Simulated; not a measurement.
# Dy3In6, PBE: a self-consistent calculation at fixed positions

Program: an electronic-structure code (development build), plane waves with its own PAW datasets. The cell is a known structure type with other elements put in, then strained and with its atoms displaced. It was generated, and needn't be a real material.

## Input

Lengths are in Å, energies in eV and positions fractional. Keys for the starting density, mixing and convergence are left out.

```yaml
crystal:
  lattice:
    - [3.763926, 6.787825, 0.007532]
    - [-3.787486, 6.801427, 0.031106]
    - [-0.012304, 0.011643, 4.05163]
  atoms:
    - { symbol: Dy, position: [0.577488, 0.393636, 0.511291] }
    - { symbol: Dy, position: [0.417378, 0.007766, 0.501944] }
    - { symbol: Dy, position: [0.009014, 0.588609, 0.524708] }
    - { symbol: In, position: [0.268507, 0.755184, 0.008624] }
    - { symbol: In, position: [0.768455, 0.969482, 0.970417] }
    - { symbol: In, position: [0.008418, 0.239871, 0.981199] }
    - { symbol: In, position: [0.99831, 0.993677, 0.51589] }
    - { symbol: In, position: [0.321322, 0.359774, 0.953878] }
    - { symbol: In, position: [0.675084, 0.645685, 0.984746] }
kpoints:
  mp_grid: { grid: [3, 3, 5], shift: [0.5, 0.5, 0.5] }
magnetization:
  spin_polarized: false
scf:
  occupations: { method: fermi_dirac }
  lower_state_search: "off"
hamiltonian:
  pseudopotentials: { kind: paw }
  xc: pbe
basis:
  ecutwfc: 420
```

## Result

- Free energy: -65394.2265 eV per cell, -7266.0252 eV per atom (its zero depends on the PAW datasets)
- Energy extrapolated to zero smearing: -65393.0585 eV per cell
- Valence electrons: 138
- k-points at the start of the run: 23
- Spin: not polarised

Electrons near each atom are the smooth valence density's integral over a sphere (radii in Å: Dy 1.40, In 1.40). The spheres may overlap, only waves up to 11 Å⁻¹ are summed, and the values aren't ionic charges.

| Atom | Electrons |
|---|---|
| Dy 1 | 17.99 |
| Dy 2 | 17.93 |
| Dy 3 | 18.02 |
| In 4 | 11.64 |
| In 5 | 11.64 |
| In 6 | 11.61 |
| In 7 | 11.81 |
| In 8 | 11.79 |
| In 9 | 11.69 |

Long-wave Fourier components of the smooth valence density, as its integral over the cell times exp(-iG·r), in electrons:

| h k l | d, Å | Re | Im |
|---|---|---|---|
| 1 1 0 | 6.795 | -0.71 | 4.36 |
| 0 1 0 | 6.611 | -1.90 | 0.38 |
| 1 0 0 | 6.591 | -0.78 | -2.11 |
| 0 0 1 | 4.051 | -8.19 | 10.6 |
| 1 2 0 | 3.890 | -0.30 | -13.3 |
| 2 1 0 | 3.878 | -1.93 | 9.05 |
| 1 -1 0 | 3.776 | 2.35 | -9.68 |
| 1 1 1 | 3.489 | -1.17 | -8.26 |
| 1 1 -1 | 3.471 | 5.89 | -4.10 |
| 0 1 1 | 3.467 | 0.78 | 1.69 |
| 1 0 -1 | 3.455 | 3.99 | -1.04 |
| 1 0 1 | 3.447 | 2.48 | 2.51 |
| 0 1 -1 | 3.442 | -2.90 | 5.80 |
| 2 2 0 | 3.397 | 14.5 | 0.07 |

This state isn't known to be the ground state.
